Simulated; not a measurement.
# BaIn2Ni2O8, r2SCAN: a self-consistent calculation at fixed positions

Program: an electronic-structure code (development build), plane waves with its own PAW datasets. The cell is a known structure type with other elements put in, then strained and with its atoms displaced. It was generated, and needn't be a real material.

## Input

Lengths are in Å, energies in eV and positions fractional. Keys for the starting density, mixing and convergence are left out.

```yaml
crystal:
  lattice:
    - [2.624806, 4.539601, -0.003686]
    - [-2.64546, 4.551525, 0.000437]
    - [0.000792, -3.033146, 7.783005]
  atoms:
    - { symbol: Ba, position: [0.95237, 0.998537, 0.984055] }
    - { symbol: In, position: [0.432229, 0.438302, 0.27305] }
    - { symbol: In, position: [0.590461, 0.537146, 0.720847] }
    - { symbol: Ni, position: [0.20664, 0.144593, 0.496026] }
    - { symbol: Ni, position: [0.818019, 0.837287, 0.495666] }
    - { symbol: O, position: [0.343494, 0.350343, 0.054858] }
    - { symbol: O, position: [0.643376, 0.651125, 0.940363] }
    - { symbol: O, position: [0.884572, 0.544771, 0.651168] }
    - { symbol: O, position: [0.206292, 0.875261, 0.637881] }
    - { symbol: O, position: [0.562233, 0.19562, 0.667855] }
    - { symbol: O, position: [0.132536, 0.396346, 0.332441] }
    - { symbol: O, position: [0.771995, 0.153777, 0.333834] }
    - { symbol: O, position: [0.42447, 0.795953, 0.347381] }
kpoints:
  mp_grid: { grid: [4, 4, 3], shift: [0.5, 0.5, 0.0] }
magnetization:
  spin_polarized: false
scf:
  occupations: { method: cold, width: 0.0307 }
  lower_state_search: "off"
hamiltonian:
  pseudopotentials: { kind: paw }
  xc: r2scan
basis:
  ecutwfc: 500
```

## Result

- Free energy: -33412.9651 eV per cell, -2570.2281 eV per atom (its zero depends on the PAW datasets)
- Energy extrapolated to zero smearing: -33412.9651 eV per cell
- Valence electrons: 120
- k-points at the start of the run: 24
- Spin: not polarised

Electrons near each atom are the smooth valence density's integral over a sphere (radii in Å: Ba 1.40, In 1.40, Ni 1.38, O 0.95). The spheres may overlap, only waves up to 11 Å⁻¹ are summed, and the values aren't ionic charges.

| Atom | Electrons |
|---|---|
| Ba 1 | 7.26 |
| In 2 | 13.79 |
| In 3 | 13.28 |
| Ni 4 | 17.62 |
| Ni 5 | 17.22 |
| O 6 | 5.73 |
| O 7 | 5.73 |
| O 8 | 5.66 |
| O 9 | 5.60 |
| O 10 | 5.75 |
| O 11 | 5.61 |
| O 12 | 5.74 |
| O 13 | 5.78 |

Long-wave Fourier components of the smooth valence density, as its integral over the cell times exp(-iG·r), in electrons:

| h k l | d, Å | Re | Im |
|---|---|---|---|
| 0 0 1 | 7.782 | -37.8 | -0.60 |
| 0 1 0 | 4.484 | -0.71 | -2.63 |
| 1 0 0 | 4.465 | -7.22 | 1.21 |
| 1 1 -1 | 4.462 | 2.03 | 2.67 |
| 0 1 -1 | 4.253 | -4.60 | -0.50 |
| 1 0 -1 | 4.242 | 4.91 | 1.79 |
| 1 1 0 | 4.235 | -2.12 | 0.53 |
| 0 0 2 | 3.891 | 13.3 | 1.51 |
| 0 1 1 | 3.599 | -25.2 | -1.10 |
| 1 1 -2 | 3.587 | -28.9 | 0.22 |
| 1 0 1 | 3.586 | -21.3 | 3.12 |
| 0 1 -2 | 3.264 | 31.3 | 2.96 |
| 1 0 -2 | 3.262 | 24.3 | -1.48 |
| 1 1 1 | 3.256 | 26.9 | 2.93 |

This state isn't known to be the ground state.
